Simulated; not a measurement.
# Ni2Ta, a composed functional: a self-consistent calculation at fixed positions

Program: an electronic-structure code (development build), plane waves with its own PAW datasets. The cell is a known structure type with other elements put in, at an estimated volume. It was generated, and needn't be a real material.

## Input

Lengths are in Å, energies in eV and positions fractional. Keys for the starting density, mixing and convergence are left out.

```yaml
crystal:
  lattice:
    - [0.0, 0.0, 3.589496]
    - [2.742791, 0.0, 0.0]
    - [1.371396, 3.976385, -1.794748]
  atoms:
    - { symbol: Ni, position: [0.339, 0.661, 0.678] }
    - { symbol: Ni, position: [0.661, 0.339, 0.322] }
    - { symbol: Ta, position: [0.0, 0.0, 0.0] }
kpoints:
  mp_grid: { grid: [6, 7, 5], shift: [0.5, 0.0, 0.5] }
magnetization:
  spin_polarized: false
scf:
  occupations: { method: gaussian, width: 0.0324 }
  lower_state_search: "off"
hamiltonian:
  pseudopotentials: { kind: paw }
  xc: { exchange: { rpw86: 0.85, pbe: 0.15 }, correlation: lyp }
basis:
  ecutwfc: 420
```

## Result

- Free energy: -21708.6929 eV per cell, -7236.2310 eV per atom (its zero depends on the PAW datasets)
- Energy extrapolated to zero smearing: -21708.6925 eV per cell
- Valence electrons: 49
- k-points at the start of the run: 105
- Spin: not polarised

Electrons near each atom are the smooth valence density's integral over a sphere (radii in Å: Ni 1.38, Ta 1.40). The spheres may overlap, only waves up to 11 Å⁻¹ are summed, and the values aren't ionic charges.

| Atom | Electrons |
|---|---|
| Ni 1 | 17.98 |
| Ni 2 | 17.98 |
| Ta 3 | 11.49 |

Long-wave Fourier components of the smooth valence density, as the integral over the cell of the density times exp(-iG·r), in electrons:

| h k l | d, Å | Re | Im |
|---|---|---|---|
| 0 0 1 | 3.976 | -4.69 | 0.00 |
| 1 0 0 | 3.272 | -7.85 | 0.00 |
| 1 0 -1 | 3.272 | -7.85 | 0.00 |
| 0 1 0 | 2.593 | -8.03 | 0.00 |
| 0 1 1 | 2.593 | -8.03 | 0.00 |
| 1 1 0 | 2.179 | 26.4 | 0.00 |
| 1 -1 -1 | 2.179 | 26.4 | 0.00 |
| 1 0 1 | 2.132 | 25.8 | 0.00 |
| 1 0 -2 | 2.132 | 25.8 | 0.00 |
| 0 0 2 | 1.988 | -9.49 | 0.00 |
| 1 1 1 | 1.911 | -5.67 | 0.00 |
| 1 1 -1 | 1.911 | -5.67 | 0.00 |
| 1 -1 0 | 1.911 | -5.67 | 0.00 |
| 1 -1 -2 | 1.911 | -5.67 | 0.00 |

This state isn't known to be the ground state. Spin polarisation was switched off, and a magnetic state may lie much lower.
